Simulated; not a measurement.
# Zn2CaIn2, PBE with spin-orbit coupling: a self-consistent calculation at fixed positions

Program: an electronic-structure code (development build), plane waves with its own PAW datasets. The cell is a known structure type with other elements put in, at an estimated volume. It was generated, and needn't be a real material.

## Input

Lengths are in Å, energies in eV and positions fractional. Keys for the starting density, mixing and convergence are left out.

```yaml
crystal:
  lattice:
    - [4.423581, 0.0, 0.0]
    - [-2.211791, 3.830935, 0.0]
    - [0.0, 0.0, 7.434724]
  atoms:
    - { symbol: Zn, position: [0.3333, 0.6667, 0.6307] }
    - { symbol: Zn, position: [0.6667, 0.3333, 0.3693] }
    - { symbol: Ca, position: [0.0, 0.0, 0.0] }
    - { symbol: In, position: [0.3333, 0.6667, 0.2571] }
    - { symbol: In, position: [0.6667, 0.3333, 0.7429] }
kpoints:
  mp_grid: { grid: [5, 5, 3], shift: [0.0, 0.0, 0.0] }
magnetization:
  noncollinear: true
  spin_orbit: true
scf:
  occupations: { method: fermi_dirac, width: 0.0808 }
hamiltonian:
  pseudopotentials: { kind: paw_fr }
  xc: pbe
basis:
  ecutwfc: 420
```

## Result

- Free energy: -19654.7104 eV per cell, -3930.9421 eV per atom (its zero depends on the PAW datasets)
- Energy extrapolated to zero smearing: -19654.6823 eV per cell
- Valence electrons: 60
- k-points at the start of the run: 24
- Spin: spinor wavefunctions, with every site's spin moment under 0.01 μB

Electrons near each atom are the smooth valence density's integral over a sphere (radii in Å: Zn 1.40, Ca 1.40, In 1.40). The spheres may overlap, only waves up to 11 Å⁻¹ are summed, and the values aren't ionic charges.

| Atom | Electrons |
|---|---|
| Zn 1 | 11.18 |
| Zn 2 | 11.18 |
| Ca 3 | 8.44 |
| In 4 | 11.56 |
| In 5 | 11.56 |

Long-wave Fourier components of the smooth valence density, as its integral over the cell times exp(-iG·r), in electrons:

| h k l | d, Å | Re | Im |
|---|---|---|---|
| 0 0 1 | 7.435 | -7.52 | 0.00 |
| 0 1 0 | 3.831 | -11.9 | 0.00 |
| 1 0 0 | 3.831 | -11.9 | 0.00 |
| 1 -1 0 | 3.831 | -11.9 | 0.00 |
| 0 0 2 | 3.717 | -12.6 | 0.00 |
| 0 1 1 | 3.405 | 15.6 | 0.00 |
| 0 1 -1 | 3.405 | 9.49 | 0.00 |
| 1 0 1 | 3.405 | 9.49 | 0.00 |
| 1 0 -1 | 3.405 | 15.6 | 0.00 |
| 1 -1 1 | 3.405 | 15.6 | 0.00 |
| 1 -1 -1 | 3.405 | 9.50 | 0.00 |
| 0 1 2 | 2.668 | 24.8 | 0.00 |
| 0 1 -2 | 2.668 | -0.17 | 0.00 |
| 1 0 2 | 2.668 | -0.17 | 0.00 |

This state isn't known to be the ground state.
